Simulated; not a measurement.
# FeBr2, PBE: a self-consistent calculation at fixed positions

Program: an electronic-structure code (development build), plane waves with its own PAW datasets. The cell is a known structure type with other elements put in, then strained and with its atoms displaced. It was generated, and needn't be a real material.

## Input

Lengths are in Å, energies in eV and positions fractional. Keys for the starting density, mixing and convergence are left out.

```yaml
crystal:
  lattice:
    - [3.949141, 0.035709, -0.017521]
    - [-1.943645, 3.340069, -0.031024]
    - [-0.028391, -0.074441, 6.113902]
  atoms:
    - { symbol: Fe, position: [0.035754, 0.064014, 0.960464] }
    - { symbol: Br, position: [0.320386, 0.582176, 0.227963] }
    - { symbol: Br, position: [0.698037, 0.284043, 0.720324] }
kpoints:
  mp_grid: { grid: [5, 5, 3], shift: [0.5, 0.0, 0.0] }
magnetization:
  spin_polarized: false
scf:
  occupations: { method: fermi_dirac, width: 0.0936 }
  lower_state_search: "off"
hamiltonian:
  pseudopotentials: { kind: paw }
  xc: pbe
basis:
  ecutwfc: 420
```

## Result

- Free energy: -10046.1405 eV per cell, -3348.7135 eV per atom (its zero depends on the PAW datasets)
- Energy extrapolated to zero smearing: -10046.0614 eV per cell
- Valence electrons: 30
- k-points at the start of the run: 38
- Spin: not polarised

Electrons near each atom are the smooth valence density's integral over a sphere (radii in Å: Fe 1.40, Br 1.40). The spheres may overlap, only waves up to 11 Å⁻¹ are summed, and the values aren't ionic charges.

| Atom | Electrons |
|---|---|
| Fe 1 | 15.21 |
| Br 2 | 6.03 |
| Br 3 | 6.02 |

Long-wave Fourier components of the smooth valence density, as the integral over the cell of the density times exp(-iG·r), in electrons:

| h k l | d, Å | Re | Im |
|---|---|---|---|
| 0 0 1 | 6.112 | 13.8 | 3.49 |
| 1 0 0 | 3.431 | 9.25 | -2.57 |
| 1 -1 0 | 3.377 | 8.68 | 3.85 |
| 0 1 0 | 3.357 | 7.34 | -6.41 |
| 0 0 2 | 3.056 | 4.57 | 3.64 |
| 1 0 -1 | 3.017 | 15.3 | -6.37 |
| 0 1 -1 | 2.972 | 4.69 | -8.09 |
| 1 0 1 | 2.967 | 6.25 | -0.28 |
| 1 -1 1 | 2.962 | 14.7 | 3.25 |
| 1 -1 -1 | 2.950 | 7.59 | 2.05 |
| 0 1 1 | 2.913 | 14.6 | 0.64 |
| 1 0 -2 | 2.305 | 8.07 | -6.69 |
| 0 1 -2 | 2.287 | 7.57 | -7.33 |
| 1 -1 2 | 2.271 | 8.68 | 5.75 |

This state isn't known to be the ground state. Spin polarisation was switched off, and a magnetic state may lie much lower.
